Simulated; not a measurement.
# Pd6O4Li2, PBE +U: a self-consistent calculation at fixed positions

Program: an electronic-structure code (development build), plane waves with its own PAW datasets. The cell is a known structure type with other elements put in, at an estimated volume. It was generated, and needn't be a real material.

## Input

Lengths are in Å, energies in eV and positions fractional. Keys for the starting density, mixing and convergence are left out.

```yaml
crystal:
  lattice:
    - [0.0, 0.0, 5.265806]
    - [5.52475, 0.0, 0.0]
    - [2.762375, 4.598563, -2.632903]
  atoms:
    - { symbol: Pd, position: [0.5, 0.0, 0.5] }
    - { symbol: Pd, position: [0.0, 0.0, 0.5] }
    - { symbol: Pd, position: [0.0, 0.5, 0.5] }
    - { symbol: Pd, position: [0.5, 0.5, 0.5] }
    - { symbol: O, position: [0.0945, 0.2323, 0.189] }
    - { symbol: O, position: [0.9055, 0.7677, 0.811] }
    - { symbol: O, position: [0.4055, 0.4213, 0.811] }
    - { symbol: O, position: [0.5945, 0.5787, 0.189] }
    - { symbol: Pd, position: [0.0, 0.0, 0.0] }
    - { symbol: Pd, position: [0.5, 0.0, 0.0] }
    - { symbol: Li, position: [0.25, 0.5, 0.0] }
    - { symbol: Li, position: [0.75, 0.5, 0.0] }
kpoints:
  mp_grid: { grid: [4, 4, 4], shift: [0.0, 0.0, 0.5] }
magnetization:
  spin_polarized: false
scf:
  occupations: { method: fermi_dirac, width: 0.0727 }
  lower_state_search: "off"
hamiltonian:
  pseudopotentials: { kind: paw }
  xc: pbe
  hubbard:
    projectors: all-electron-ortho-atomic
    sites: [{ species: Pd, l: d, u_eff: 0.62 }]
basis:
  ecutwfc: 420
```

## Result

- Free energy: -44512.3976 eV per cell, -3709.3665 eV per atom (its zero depends on the PAW datasets)
- Energy extrapolated to zero smearing: -44512.3746 eV per cell
- Valence electrons: 138
- k-points at the start of the run: 17
- Spin: not polarised

Electrons near each atom are the smooth valence density's integral over a sphere (radii in Å: Pd 1.40, O 0.95, Li 1.40). The spheres may overlap, only waves up to 11 Å⁻¹ are summed, and the values aren't ionic charges.

| Atom | Electrons |
|---|---|
| Pd 1 | 17.59 |
| Pd 2 | 17.59 |
| Pd 3 | 17.59 |
| Pd 4 | 17.59 |
| O 5 | 5.74 |
| O 6 | 5.74 |
| O 7 | 5.74 |
| O 8 | 5.74 |
| Pd 9 | 17.52 |
| Pd 10 | 17.52 |
| Li 11 | 4.67 |
| Li 12 | 4.67 |

Eigenvalues of the Hubbard occupation matrices (for one spin):

- Pd 1 4d: 0.67 0.94 0.97 0.99 0.99
- Pd 2 4d: 0.67 0.94 0.97 0.99 0.99
- Pd 3 4d: 0.67 0.94 0.97 0.99 0.99
- Pd 4 4d: 0.67 0.94 0.97 0.99 0.99
- Pd 9 4d: 0.65 0.96 0.97 0.98 0.99
- Pd 10 4d: 0.65 0.96 0.97 0.98 0.99

Long-wave Fourier components of the smooth valence density, as its integral over the cell times exp(-iG·r), in electrons:

| h k l | d, Å | Re | Im |
|---|---|---|---|
| 0 1 0 | 4.736 | 16.9 | 0.00 |
| 0 1 1 | 4.736 | 16.9 | 0.00 |
| 0 0 1 | 4.599 | -16.9 | 0.00 |
| 1 1 1 | 2.935 | -13.9 | 0.00 |
| 1 1 -1 | 2.935 | 13.9 | 0.00 |
| 1 -1 0 | 2.935 | 13.9 | 0.00 |
| 1 -1 -2 | 2.935 | -13.9 | 0.00 |
| 0 2 1 | 2.762 | -27.0 | 0.00 |
| 0 1 2 | 2.681 | 18.9 | 0.00 |
| 0 1 -1 | 2.681 | 18.9 | 0.00 |
| 2 0 -1 | 2.633 | -8.31 | 0.00 |
| 0 2 0 | 2.368 | 55.9 | 0.00 |
| 0 2 2 | 2.368 | 55.9 | 0.00 |
| 1 2 0 | 2.364 | -6.68 | 0.00 |

This state isn't known to be the ground state.
